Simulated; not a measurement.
# B3Mg3Ce3, a composed functional: a self-consistent calculation at fixed positions

Program: an electronic-structure code (development build), plane waves with its own PAW datasets. The cell is a known structure type with other elements put in, then strained and with its atoms displaced. It was generated, and needn't be a real material.

## Input

Lengths are in Å, energies in eV and positions fractional. Keys for the starting density, mixing and convergence are left out.

```yaml
crystal:
  lattice:
    - [3.485751, 6.070377, -0.038426]
    - [-3.579172, 6.124314, -0.009791]
    - [-0.017302, -0.016821, 4.232783]
  atoms:
    - { symbol: B, position: [0.997405, 0.017957, 0.00751] }
    - { symbol: B, position: [0.298336, 0.336751, 0.432154] }
    - { symbol: B, position: [0.643514, 0.682413, 0.397971] }
    - { symbol: Mg, position: [0.758942, 0.246481, 0.498831] }
    - { symbol: Mg, position: [0.216297, 0.021098, 0.400809] }
    - { symbol: Mg, position: [0.040417, 0.76158, 0.520635] }
    - { symbol: Ce, position: [0.401583, 0.573244, 0.968958] }
    - { symbol: Ce, position: [0.587088, 0.98627, 0.960487] }
    - { symbol: Ce, position: [0.019467, 0.415414, 0.043733] }
kpoints:
  mp_grid: { grid: [3, 3, 4], shift: [0.5, 0.5, 0.5] }
magnetization:
  spin_polarized: false
scf:
  occupations: { method: fermi_dirac, width: 0.0334 }
  lower_state_search: standard
hamiltonian:
  pseudopotentials: { kind: paw }
  xc: { exchange: r2scan, correlation: pbesol }
basis:
  ecutwfc: 500
```

## Result

- Free energy: -26053.8803 eV per cell, -2894.8756 eV per atom (its zero depends on the PAW datasets)
- Energy extrapolated to zero smearing: -26053.8463 eV per cell
- Valence electrons: 75
- k-points at the start of the run: 18
- Spin: not polarised

Electrons near each atom are the smooth valence density's integral over a sphere (radii in Å: B 1.15, Mg 1.40, Ce 1.40). The spheres may overlap, only waves up to 11 Å⁻¹ are summed, and the values aren't ionic charges.

| Atom | Electrons |
|---|---|
| B 1 | 2.45 |
| B 2 | 2.56 |
| B 3 | 2.41 |
| Mg 4 | 8.98 |
| Mg 5 | 9.20 |
| Mg 6 | 9.05 |
| Ce 7 | 9.34 |
| Ce 8 | 9.28 |
| Ce 9 | 9.42 |

Long-wave Fourier components of the smooth valence density, as its integral over the cell times exp(-iG·r), in electrons:

| h k l | d, Å | Re | Im |
|---|---|---|---|
| 0 1 0 | 6.154 | 2.78 | -1.13 |
| 1 1 0 | 6.097 | 4.55 | 0.51 |
| 1 0 0 | 6.072 | 5.02 | -4.21 |
| 0 0 1 | 4.233 | -3.69 | -5.04 |
| 1 2 0 | 3.546 | -9.51 | -3.76 |
| 1 -1 0 | 3.532 | -7.44 | -0.74 |
| 2 1 0 | 3.500 | -3.61 | 2.10 |
| 0 1 1 | 3.492 | -10.5 | -0.90 |
| 1 0 -1 | 3.490 | -5.38 | 2.59 |
| 1 1 -1 | 3.490 | -4.19 | -1.83 |
| 0 1 -1 | 3.482 | -5.10 | 2.79 |
| 1 1 1 | 3.464 | -18.6 | 2.42 |
| 1 0 1 | 3.454 | -13.8 | -3.00 |
| 0 2 0 | 3.077 | 2.05 | -0.07 |

This state isn't known to be the ground state.
